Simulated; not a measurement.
# S8Au2Lu4, a composed functional: a self-consistent calculation at fixed positions

Program: an electronic-structure code (development build), plane waves with its own PAW datasets. The cell is a known structure type with other elements put in, at an estimated volume, with no exact symmetry. It was generated, and needn't be a real material.

## Input

Lengths are in Å, energies in eV and positions fractional. Keys for the starting density, mixing and convergence are left out.

```yaml
crystal:
  lattice:
    - [-5.53624064, -0.0699514, 4.33915251]
    - [5.43513011, 0.0157626, 4.20976305]
    - [0.00198328, 6.72867448, 4.23195205]
  atoms:
    - { symbol: S, position: [0.958912, 0.528028, 0.76825] }
    - { symbol: S, position: [0.288753, 0.742238, 0.220901] }
    - { symbol: S, position: [0.251916, 0.207781, 0.257491] }
    - { symbol: S, position: [0.480354, 0.525979, 0.753289] }
    - { symbol: Au, position: [0.014236, 0.029636, 0.985769] }
    - { symbol: Au, position: [0.721642, 0.236934, 0.479026] }
    - { symbol: Lu, position: [0.948721, 0.852387, 0.482684] }
    - { symbol: Lu, position: [0.272026, 0.381383, 0.55709] }
    - { symbol: Lu, position: [0.579337, 0.164768, 0.94353] }
    - { symbol: Lu, position: [0.160017, 0.563907, 0.027842] }
    - { symbol: S, position: [0.76346, 0.067132, 0.234899] }
    - { symbol: S, position: [0.351642, 0.031479, 0.813189] }
    - { symbol: S, position: [0.872458, 0.016774, 0.691392] }
    - { symbol: S, position: [0.737712, 0.570646, 0.301245] }
kpoints:
  mp_grid: { grid: [3, 3, 3], shift: [0.5, 0.5, 0.5] }
magnetization:
  spin_polarized: false
scf:
  occupations: { method: fermi_dirac, width: 0.0101 }
  lower_state_search: "off"
hamiltonian:
  pseudopotentials: { kind: paw }
  xc:
    exchange: { pbe: { weight: 1.0, kappa: 0.457, mu: 0.2123 } }
    correlation: pbe
basis:
  ecutwfc: 420
```

## Result

- Free energy: -92251.9669 eV per cell, -6589.4262 eV per atom (its zero depends on the PAW datasets)
- Energy extrapolated to zero smearing: -92251.9657 eV per cell
- Valence electrons: 186
- k-points at the start of the run: 14
- Spin: not polarised

Electrons near each atom are the smooth valence density's integral over a sphere (radii in Å: S 1.32, Au 1.40, Lu 1.40). The spheres may overlap, only waves up to 11 Å⁻¹ are summed, and the values aren't ionic charges.

| Atom | Electrons |
|---|---|
| S 1 | 5.35 |
| S 2 | 5.36 |
| S 3 | 5.37 |
| S 4 | 5.32 |
| Au 5 | 17.93 |
| Au 6 | 17.93 |
| Lu 7 | 23.09 |
| Lu 8 | 22.71 |
| Lu 9 | 22.93 |
| Lu 10 | 22.78 |
| S 11 | 5.32 |
| S 12 | 5.60 |
| S 13 | 5.46 |
| S 14 | 5.36 |

Long-wave Fourier components of the smooth valence density, as its integral over the cell times exp(-iG·r), in electrons:

| h k l | d, Å | Re | Im |
|---|---|---|---|
| 0 0 1 | 6.755 | 0.31 | 8.34 |
| 1 0 0 | 6.136 | 23.2 | -7.98 |
| 1 0 1 | 6.041 | -4.02 | -25.8 |
| 0 1 0 | 5.979 | 6.57 | -26.8 |
| 0 1 1 | 5.977 | 21.7 | 0.07 |
| 1 -1 0 | 5.484 | 0.17 | 1.83 |
| 1 -1 -1 | 4.290 | -39.1 | -1.23 |
| 1 1 1 | 4.273 | -8.36 | -9.85 |
| 1 -1 1 | 4.226 | -37.0 | 6.89 |
| 1 0 -1 | 3.792 | -9.53 | -5.68 |
| 0 1 -1 | 3.732 | -4.91 | 0.22 |
| 0 1 2 | 3.731 | 12.6 | 7.58 |
| 1 0 2 | 3.725 | -3.03 | -13.9 |
| 1 1 0 | 3.632 | 17.9 | 68.2 |

This state isn't known to be the ground state.
